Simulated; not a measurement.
# PrSi2Fe2, PBE +U: a self-consistent calculation at fixed positions

Program: an electronic-structure code (development build), plane waves with its own PAW datasets. The cell matches entry 1527752 of the Crystallography Open Database, at 1.042 times its volume per atom.

## Input

Lengths are in Å, energies in eV and positions fractional. Keys for the starting density, mixing and convergence are left out.

```yaml
crystal:
  lattice:
    - [-2.03825432, 2.03825432, 5.08220289]
    - [2.03825432, -2.03825432, 5.08220289]
    - [2.03825432, 2.03825432, -5.08220289]
  atoms:
    - { symbol: Pr, position: [0.0, 0.0, 0.0] }
    - { symbol: Si, position: [0.3648, 0.3648, 0.0] }
    - { symbol: Si, position: [0.6352, 0.6352, 0.0] }
    - { symbol: Fe, position: [0.75, 0.25, 0.5] }
    - { symbol: Fe, position: [0.25, 0.75, 0.5] }
kpoints:
  mp_grid: { grid: [5, 5, 6], shift: [0.0, 0.0, 0.5] }
magnetization:
  spin_polarized: true
scf:
  occupations: { method: fermi_dirac }
hamiltonian:
  pseudopotentials: { kind: paw }
  xc: pbe
  hubbard:
    projectors: all-electron-ortho-atomic
    sites: [{ species: Pr, l: f, u_eff: 3.63 }]
basis:
  ecutwfc: 420
```

## Result

- Free energy: -17169.5376 eV per cell, -3433.9075 eV per atom (its zero depends on the PAW datasets)
- Energy extrapolated to zero smearing: -17169.4552 eV per cell
- Valence electrons: 53
- k-points at the start of the run: 45
- Spin: collinear
- Total spin moment of the cell: about 1.2 μB

Electrons near each atom are the smooth valence density's integral over a sphere (radii in Å: Pr 1.40, Si 1.40, Fe 1.40). The spheres may overlap, only waves up to 11 Å⁻¹ are summed, and the values aren't ionic charges. The spin moments are the program's own, from other spheres that don't overlap.

| Atom | Electrons | Spin moment, μB |
|---|---|---|
| Pr 1 | 10.40 | 2.02 |
| Si 2 | 3.66 | 0.02 |
| Si 3 | 3.66 | 0.02 |
| Fe 4 | 15.94 | -0.47 |
| Fe 5 | 15.94 | -0.47 |

Eigenvalues of the Hubbard occupation matrices (spin up; spin down):

- Pr 1 4f: 0.01 0.01 0.01 0.01 0.02 0.99 0.99; 0.01 0.01 0.01 0.01 0.01 0.01 0.01

Long-wave Fourier components of the smooth valence density, as its integral over the cell times exp(-iG·r), in electrons:

| h k l | d, Å | Re | Im |
|---|---|---|---|
| 1 1 -1 | 5.082 | -19.6 | 0.00 |
| 0 1 0 | 3.784 | 4.99 | 0.00 |
| 0 1 -1 | 3.784 | 4.99 | 0.00 |
| 1 0 0 | 3.784 | 4.99 | 0.00 |
| 1 0 -1 | 3.784 | 4.99 | 0.00 |
| 0 0 1 | 2.882 | -15.3 | 0.00 |
| 1 -1 0 | 2.882 | -15.2 | 0.00 |
| 1 2 -2 | 2.606 | 5.54 | 0.00 |
| 1 2 -1 | 2.606 | 5.54 | 0.00 |
| 2 1 -2 | 2.606 | 5.54 | 0.00 |
| 2 1 -1 | 2.606 | 5.54 | 0.00 |
| 2 2 -2 | 2.541 | 23.5 | 0.00 |
| 0 2 -1 | 2.507 | 24.3 | 0.00 |
| 1 1 0 | 2.507 | 24.3 | 0.00 |

This state isn't known to be the ground state. An open f shell has many self-consistent states, and a run often ends in a higher one.
